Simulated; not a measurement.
# SrFeO2, PBEsol +U: a self-consistent calculation at fixed positions

Program: an electronic-structure code (development build), plane waves with its own PAW datasets. The cell is strained, with displaced atoms. It was generated, and needn't be a real material.

## Input

Lengths are in Å, energies in eV and positions fractional. Keys for the starting density, mixing and convergence are left out.

```yaml
crystal:
  lattice:
    - [3.982132, -0.012847, 0.004388]
    - [-0.012847, 4.011908, -0.001561]
    - [0.00382, -0.001359, 3.493638]
  atoms:
    - { symbol: Sr, position: [0.440778, 0.483519, 0.536675] }
    - { symbol: Fe, position: [0.985325, 0.964449, 0.981423], spin: 4.0 }
    - { symbol: O, position: [0.514784, 0.983247, 0.007244] }
    - { symbol: O, position: [0.039188, 0.497843, 0.041155] }
kpoints:
  mp_grid: { grid: [5, 5, 5], shift: [0.5, 0.5, 0.5] }
magnetization:
  spin_polarized: true
scf:
  occupations: { method: fermi_dirac }
hamiltonian:
  pseudopotentials: { kind: paw }
  xc: pbesol
  hubbard:
    projectors: all-electron-ortho-atomic
    sites: [{ species: Fe, l: d, u_eff: 6.53 }]
    double_counting: amf
basis:
  ecutwfc: 420
```

## Result

- Free energy: -9068.8329 eV per cell, -2267.2082 eV per atom (its zero depends on the PAW datasets)
- Energy extrapolated to zero smearing: -9068.8329 eV per cell
- Valence electrons: 38
- k-points at the start of the run: 63
- Spin: collinear
- Total spin moment of the cell: about 0.0 μB

Electrons near each atom are the smooth valence density's integral over a sphere (radii in Å: Sr 1.40, Fe 1.40, O 0.95). The spheres may overlap, only waves up to 11 Å⁻¹ are summed, and the values aren't ionic charges. The spin moments are the program's own, from other spheres that don't overlap.

| Atom | Electrons | Spin moment, μB |
|---|---|---|
| Sr 1 | 8.19 | 0.00 |
| Fe 2 | 15.82 | 0.00 |
| O 3 | 5.68 | 0.04 |
| O 4 | 5.70 | -0.04 |

Eigenvalues of the Hubbard occupation matrices (spin up; spin down):

- Fe 2 3d: 0.04 0.19 0.94 0.99 0.99; 0.04 0.19 0.94 0.99 0.99

Long-wave Fourier components of the smooth valence density, as its integral over the cell times exp(-iG·r), in electrons:

| h k l | d, Å | Re | Im |
|---|---|---|---|
| 0 1 0 | 4.012 | 6.28 | 2.70 |
| 1 0 0 | 3.982 | 6.83 | -1.84 |
| 0 0 1 | 3.494 | 16.5 | 1.17 |
| 1 -1 0 | 2.835 | 6.57 | 1.71 |
| 1 1 0 | 2.817 | 5.65 | 6.38 |
| 0 1 -1 | 2.636 | 14.2 | 1.89 |
| 0 1 1 | 2.634 | 13.8 | 4.22 |
| 1 0 1 | 2.629 | 13.6 | 1.27 |
| 1 0 -1 | 2.623 | 13.6 | 2.19 |
| 1 -1 1 | 2.204 | 0.03 | 2.29 |
| 1 -1 -1 | 2.199 | -0.44 | -3.09 |
| 1 1 1 | 2.194 | -0.89 | 4.85 |
| 1 1 -1 | 2.192 | -0.01 | -0.31 |
| 0 2 0 | 2.006 | 15.9 | 4.86 |

This state isn't known to be the ground state.
